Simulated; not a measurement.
# S4La2K2Se, r2SCAN: a self-consistent calculation at fixed positions

Program: an electronic-structure code (development build), plane waves with its own PAW datasets. The cell is a crystal's, with a point defect. It was generated, and needn't be a real material.

## Input

Lengths are in Å, energies in eV and positions fractional. Keys for the starting density, mixing and convergence are left out.

```yaml
crystal:
  lattice:
    - [6.85542, 3.90478, 0.030959]
    - [-2.177804, 3.71887, -0.053045]
    - [-2.159488, 1.145224, 7.440853]
  atoms:
    - { symbol: S, position: [0.124614, 0.624949, 0.69686] }
    - { symbol: S, position: [0.632321, 0.114001, 0.708562] }
    - { symbol: S, position: [0.391609, 0.83853, 0.31847] }
    - { symbol: S, position: [0.881069, 0.343134, 0.291044] }
    - { symbol: La, position: [0.255968, 0.267729, 0.505577] }
    - { symbol: La, position: [0.741485, 0.752644, 0.469915] }
    - { symbol: K, position: [0.994791, 0.007256, 0.002806] }
    - { symbol: K, position: [0.520807, 0.487046, 0.011225] }
    - { symbol: Se, position: [0.427237, 0.675599, 0.622112] }
kpoints:
  mp_grid: { grid: [3, 4, 3], shift: [0.0, 0.0, 0.0] }
magnetization:
  spin_polarized: false
scf:
  occupations: { method: fermi_dirac, width: 0.0547 }
  lower_state_search: "off"
hamiltonian:
  pseudopotentials: { kind: paw }
  xc: r2scan
basis:
  ecutwfc: 500
```

## Result

- Free energy: -24727.0919 eV per cell, -2747.4547 eV per atom (its zero depends on the PAW datasets)
- Energy extrapolated to zero smearing: -24727.0624 eV per cell
- Valence electrons: 80
- k-points at the start of the run: 19
- Spin: not polarised

Electrons near each atom are the smooth valence density's integral over a sphere (radii in Å: S 1.32, La 1.40, K 1.40, Se 1.40). The spheres may overlap, only waves up to 11 Å⁻¹ are summed, and the values aren't ionic charges.

| Atom | Electrons |
|---|---|
| S 1 | 5.38 |
| S 2 | 5.36 |
| S 3 | 5.47 |
| S 4 | 5.36 |
| La 5 | 8.48 |
| La 6 | 8.18 |
| K 7 | 7.82 |
| K 8 | 7.84 |
| Se 9 | 15.58 |

Long-wave Fourier components of the smooth valence density, as its integral over the cell times exp(-iG·r), in electrons:

| h k l | d, Å | Re | Im |
|---|---|---|---|
| 1 0 0 | 7.780 | -14.1 | -4.77 |
| 0 0 1 | 7.471 | -19.6 | 8.64 |
| 1 0 -1 | 5.899 | 3.97 | 15.1 |
| 1 0 1 | 4.991 | 16.1 | -1.75 |
| 0 1 0 | 4.167 | -6.39 | 10.8 |
| 0 1 1 | 4.113 | -2.33 | -12.9 |
| 2 0 0 | 3.890 | 8.90 | 8.45 |
| 0 0 2 | 3.735 | 11.2 | -11.3 |
| 1 -1 -1 | 3.731 | 12.4 | -9.54 |
| 1 1 0 | 3.721 | 11.8 | -7.04 |
| 2 0 -1 | 3.712 | 10.0 | -12.5 |
| 1 -1 0 | 3.627 | 8.40 | 14.5 |
| 1 0 -2 | 3.609 | 6.12 | -11.1 |
| 1 1 1 | 3.548 | 6.42 | 10.4 |

This state isn't known to be the ground state.
